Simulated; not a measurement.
# Au5Eu, a composed functional: a self-consistent calculation at fixed positions

Program: an electronic-structure code (development build), plane waves with its own PAW datasets. The cell matches entry 1510555 of the Crystallography Open Database, at 1.022 times its volume per atom.

## Input

Lengths are in Å, energies in eV and positions fractional. Keys for the starting density, mixing and convergence are left out.

```yaml
crystal:
  lattice:
    - [5.617319, 0.0, 0.0]
    - [-2.80866, 4.864743, 0.0]
    - [0.0, 0.0, 4.608902]
  atoms:
    - { symbol: Au, position: [0.3333, 0.6667, 0.0] }
    - { symbol: Au, position: [0.6666, 0.3333, 0.0] }
    - { symbol: Eu, position: [0.0, 0.0, 0.0] }
    - { symbol: Au, position: [0.5, 0.0, 0.5] }
    - { symbol: Au, position: [0.5, 0.5, 0.5] }
    - { symbol: Au, position: [0.0, 0.5, 0.5] }
kpoints:
  mp_grid: { grid: [4, 4, 4], shift: [0.0, 0.0, 0.0] }
magnetization:
  spin_polarized: false
scf:
  occupations: { method: fermi_dirac }
  lower_state_search: "off"
hamiltonian:
  pseudopotentials: { kind: paw }
  xc: { exchange: { slater: 0.21, rpw86: 0.79 }, correlation: lda }
basis:
  ecutwfc: 420
```

## Result

- Free energy: -74956.3199 eV per cell, -12492.7200 eV per atom (its zero depends on the PAW datasets)
- Energy extrapolated to zero smearing: -74955.9069 eV per cell
- Valence electrons: 112
- k-points at the start of the run: 21
- Spin: not polarised

Electrons near each atom are the smooth valence density's integral over a sphere (radii in Å: Au 1.40, Eu 1.40). The spheres may overlap, only waves up to 11 Å⁻¹ are summed, and the values aren't ionic charges.

| Atom | Electrons |
|---|---|
| Au 1 | 17.93 |
| Au 2 | 17.93 |
| Eu 3 | 14.69 |
| Au 4 | 17.93 |
| Au 5 | 17.93 |
| Au 6 | 17.93 |

Long-wave Fourier components of the smooth valence density, as its integral over the cell times exp(-iG·r), in electrons:

| h k l | d, Å | Re | Im |
|---|---|---|---|
| 0 1 0 | 4.865 | -18.2 | 0.00 |
| 1 0 0 | 4.865 | -18.2 | 0.00 |
| 1 -1 0 | 4.865 | -18.2 | 0.00 |
| 0 0 1 | 4.609 | -2.43 | 0.00 |
| 0 1 1 | 3.346 | 10.5 | 0.00 |
| 0 1 -1 | 3.346 | 10.5 | 0.00 |
| 1 0 1 | 3.346 | 10.5 | 0.00 |
| 1 0 -1 | 3.346 | 10.5 | 0.00 |
| 1 -1 1 | 3.346 | 10.5 | 0.00 |
| 1 -1 -1 | 3.346 | 10.5 | 0.00 |
| 1 1 0 | 2.809 | 20.0 | 0.01 |
| 1 -2 0 | 2.809 | 20.0 | 0.01 |
| 2 -1 0 | 2.809 | 20.0 | 0.01 |
| 0 2 0 | 2.432 | 26.5 | 0.00 |

A later search on this cell and these settings reached a state 36 meV per atom lower, so the state above isn't the ground state.
